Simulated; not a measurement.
# Bi4Sm2Au2, r2SCAN: a self-consistent calculation at fixed positions

Program: an electronic-structure code (development build), plane waves with its own PAW datasets. The cell is a slab in vacuum. It was generated, and needn't be a real material.

## Input

Lengths are in Å, energies in eV and positions fractional. Keys for the starting density, mixing and convergence are left out.

```yaml
crystal:
  lattice:
    - [4.431881, 0.0, 0.0]
    - [0.012731, 4.485807, 0.0]
    - [0.0, 0.0, 16.750099]
  atoms:
    - { symbol: Bi, position: [0.232224, 0.219933, 0.253862] }
    - { symbol: Bi, position: [0.682261, 0.747903, 0.462307] }
    - { symbol: Sm, position: [0.715791, 0.810188, 0.218303], spin: 5.0 }
    - { symbol: Sm, position: [0.204254, 0.266479, 0.522538], spin: -5.0 }
    - { symbol: Bi, position: [0.72387, 0.18528, 0.067655] }
    - { symbol: Bi, position: [0.253688, 0.829683, 0.08729] }
    - { symbol: Au, position: [0.745162, 0.256871, 0.362465] }
    - { symbol: Au, position: [0.12503, 0.726171, 0.367399] }
kpoints:
  mp_grid: { grid: [4, 4, 1], shift: [0.0, 0.0, 0.0] }
magnetization:
  spin_polarized: true
scf:
  occupations: { method: fermi_dirac }
hamiltonian:
  pseudopotentials: { kind: paw }
  xc: r2scan
basis:
  ecutwfc: 500
```

## Result

- Free energy: -92488.1814 eV per cell, -11561.0227 eV per atom (its zero depends on the PAW datasets)
- Energy extrapolated to zero smearing: -92488.0769 eV per cell
- Valence electrons: 130
- k-points at the start of the run: 10
- Spin: collinear
- Total spin moment of the cell: about -0.5 μB

Electrons near each atom are the smooth valence density's integral over a sphere (radii in Å: Bi 1.40, Sm 1.40, Au 1.40). The spheres may overlap, only waves up to 11 Å⁻¹ are summed, and the values aren't ionic charges. The spin moments are the program's own, from other spheres that don't overlap.

| Atom | Electrons | Spin moment, μB |
|---|---|---|
| Bi 1 | 13.04 | -0.01 |
| Bi 2 | 13.13 | 0.02 |
| Sm 3 | 13.91 | 5.51 |
| Sm 4 | 13.74 | -5.84 |
| Bi 5 | 13.03 | -0.02 |
| Bi 6 | 13.07 | 0.00 |
| Au 7 | 18.02 | -0.01 |
| Au 8 | 18.07 | -0.01 |

Long-wave Fourier components of the smooth valence density, as the integral over the cell of the density times exp(-iG·r), in electrons:

| h k l | d, Å | Re | Im |
|---|---|---|---|
| 0 0 1 | 16.750 | -25.7 | -72.9 |
| 0 0 2 | 8.375 | 9.90 | 10.3 |
| 0 0 3 | 5.583 | 2.10 | -21.9 |
| 0 1 0 | 4.486 | 11.8 | -1.03 |
| 1 0 0 | 4.432 | 5.62 | 3.81 |
| 0 1 1 | 4.333 | 16.7 | -6.79 |
| 0 1 -1 | 4.333 | 7.93 | 10.6 |
| 1 0 1 | 4.284 | -1.60 | -2.24 |
| 1 0 -1 | 4.284 | -14.3 | 5.56 |
| 0 0 4 | 4.188 | -1.57 | -16.6 |
| 0 1 2 | 3.954 | -3.86 | -13.2 |
| 0 1 -2 | 3.954 | 0.39 | 9.34 |
| 1 0 2 | 3.917 | -9.67 | 8.42 |
| 1 0 -2 | 3.917 | 5.99 | -10.1 |

This state isn't known to be the ground state. An open f shell has many self-consistent states, and a run often ends in a higher one.
